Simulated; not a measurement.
# Ga2LiRuF3La, r2SCAN: a self-consistent calculation at fixed positions

Program: an electronic-structure code (development build), plane waves with its own PAW datasets. The cell is a stack of two films. It was generated, and needn't be a real material.

## Input

Lengths are in Å, energies in eV and positions fractional. Keys for the starting density, mixing and convergence are left out.

```yaml
crystal:
  lattice:
    - [4.224131, -0.016718, -0.021519]
    - [-1.881206, -3.513884, 0.002629]
    - [-0.037145, 0.014576, 7.213943]
  atoms:
    - { symbol: Ga, position: [0.978156, 0.783685, 0.186953] }
    - { symbol: Ga, position: [0.63556, 0.099463, 0.439274] }
    - { symbol: Li, position: [0.299615, 0.439735, 0.315903] }
    - { symbol: Ru, position: [0.63722, 0.106978, 0.062902] }
    - { symbol: F, position: [0.554241, 0.242636, 0.833718] }
    - { symbol: F, position: [0.310363, 0.622811, 0.623877] }
    - { symbol: La, position: [0.936379, 0.934145, 0.727817] }
    - { symbol: F, position: [0.182461, 0.560331, 0.935152] }
kpoints:
  mp_grid: { grid: [5, 5, 3], shift: [0.5, 0.0, 0.0] }
magnetization:
  spin_polarized: false
scf:
  occupations: { method: fermi_dirac }
  lower_state_search: "off"
hamiltonian:
  pseudopotentials: { kind: paw }
  xc: r2scan
basis:
  ecutwfc: 500
```

## Result

- Free energy: -22373.1727 eV per cell, -2796.6466 eV per atom (its zero depends on the PAW datasets)
- Energy extrapolated to zero smearing: -22373.1339 eV per cell
- Valence electrons: 77
- k-points at the start of the run: 38
- Spin: not polarised

Electrons near each atom are the smooth valence density's integral over a sphere (radii in Å: Ga 1.40, Li 1.40, Ru 1.40, F 0.96, La 1.40). The spheres may overlap, only waves up to 11 Å⁻¹ are summed, and the values aren't ionic charges.

| Atom | Electrons |
|---|---|
| Ga 1 | 12.26 |
| Ga 2 | 12.19 |
| Li 3 | 3.07 |
| Ru 4 | 15.57 |
| F 5 | 6.90 |
| F 6 | 6.78 |
| La 7 | 8.25 |
| F 8 | 6.75 |

Long-wave Fourier components of the smooth valence density, as its integral over the cell times exp(-iG·r), in electrons:

| h k l | d, Å | Re | Im |
|---|---|---|---|
| 0 0 1 | 7.214 | 9.36 | -1.75 |
| 1 0 0 | 3.732 | -4.98 | 8.91 |
| 0 0 2 | 3.607 | 2.77 | -4.81 |
| 0 1 0 | 3.521 | 12.1 | -1.36 |
| 1 -1 0 | 3.510 | -19.2 | 0.68 |
| 1 0 -1 | 3.329 | -3.86 | 5.68 |
| 1 0 1 | 3.300 | 11.5 | -2.58 |
| 0 1 -1 | 3.169 | -3.43 | 6.14 |
| 1 -1 -1 | 3.164 | 2.23 | -9.38 |
| 0 1 1 | 3.159 | 2.16 | -7.53 |
| 1 -1 1 | 3.149 | -9.59 | -4.25 |
| 1 0 -2 | 2.608 | -12.0 | 11.9 |
| 1 0 2 | 2.579 | -12.1 | -3.34 |
| 0 1 -2 | 2.525 | -9.12 | -7.03 |

This state isn't known to be the ground state.
